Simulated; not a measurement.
# P4Na, a composed functional: a self-consistent calculation at fixed positions

Program: an electronic-structure code (development build), plane waves with its own PAW datasets. The cell is a known structure type with other elements put in, then strained and with its atoms displaced. It was generated, and needn't be a real material.

## Input

Lengths are in Å, energies in eV and positions fractional. Keys for the starting density, mixing and convergence are left out.

```yaml
crystal:
  lattice:
    - [-0.162028, 4.261093, -0.066774]
    - [4.330258, -0.162028, 0.054737]
    - [2.011184, 2.138502, -5.807495]
  atoms:
    - { symbol: P, position: [0.747505, 0.232911, 0.509243] }
    - { symbol: P, position: [0.326024, 0.771544, 0.476603] }
    - { symbol: Na, position: [0.022498, 0.958243, 0.039067] }
    - { symbol: P, position: [0.475152, 0.424211, 0.144308] }
    - { symbol: P, position: [0.542578, 0.561286, 0.768495] }
kpoints:
  mp_grid: { grid: [5, 5, 3], shift: [0.0, 0.0, 0.0] }
magnetization:
  spin_polarized: false
scf:
  occupations: { method: fermi_dirac }
  lower_state_search: "off"
hamiltonian:
  pseudopotentials: { kind: paw }
  xc: { exchange: slater, correlation: lyp }
basis:
  ecutwfc: 420
```

## Result

- Free energy: -4299.8030 eV per cell, -859.9606 eV per atom (its zero depends on the PAW datasets)
- Energy extrapolated to zero smearing: -4299.7570 eV per cell
- Valence electrons: 29
- k-points at the start of the run: 38
- Spin: not polarised

Electrons near each atom are the smooth valence density's integral over a sphere (radii in Å: P 1.39, Na 1.40). The spheres may overlap, only waves up to 11 Å⁻¹ are summed, and the values aren't ionic charges.

| Atom | Electrons |
|---|---|
| P 1 | 4.04 |
| P 2 | 4.11 |
| Na 3 | 8.26 |
| P 4 | 4.23 |
| P 5 | 4.42 |

Long-wave Fourier components of the smooth valence density, as its integral over the cell times exp(-iG·r), in electrons:

| h k l | d, Å | Re | Im |
|---|---|---|---|
| 0 0 1 | 5.798 | 3.14 | -1.54 |
| 0 1 0 | 4.080 | 2.68 | 1.67 |
| 1 0 1 | 4.030 | 4.51 | -3.57 |
| 0 1 1 | 4.018 | 3.35 | -1.15 |
| 1 0 0 | 3.953 | 0.68 | -0.43 |
| 1 -1 0 | 3.150 | 6.25 | -2.23 |
| 1 1 1 | 2.923 | 6.11 | 0.54 |
| 0 1 -1 | 2.915 | 5.09 | 3.16 |
| 1 0 2 | 2.903 | 6.60 | -3.04 |
| 0 0 2 | 2.899 | 6.90 | -4.07 |
| 0 1 2 | 2.848 | 6.92 | -0.91 |
| 1 0 -1 | 2.819 | 6.83 | 0.57 |
| 1 -1 1 | 2.814 | 8.44 | -4.32 |
| 1 -1 -1 | 2.724 | 10.1 | -2.23 |

This state isn't known to be the ground state.
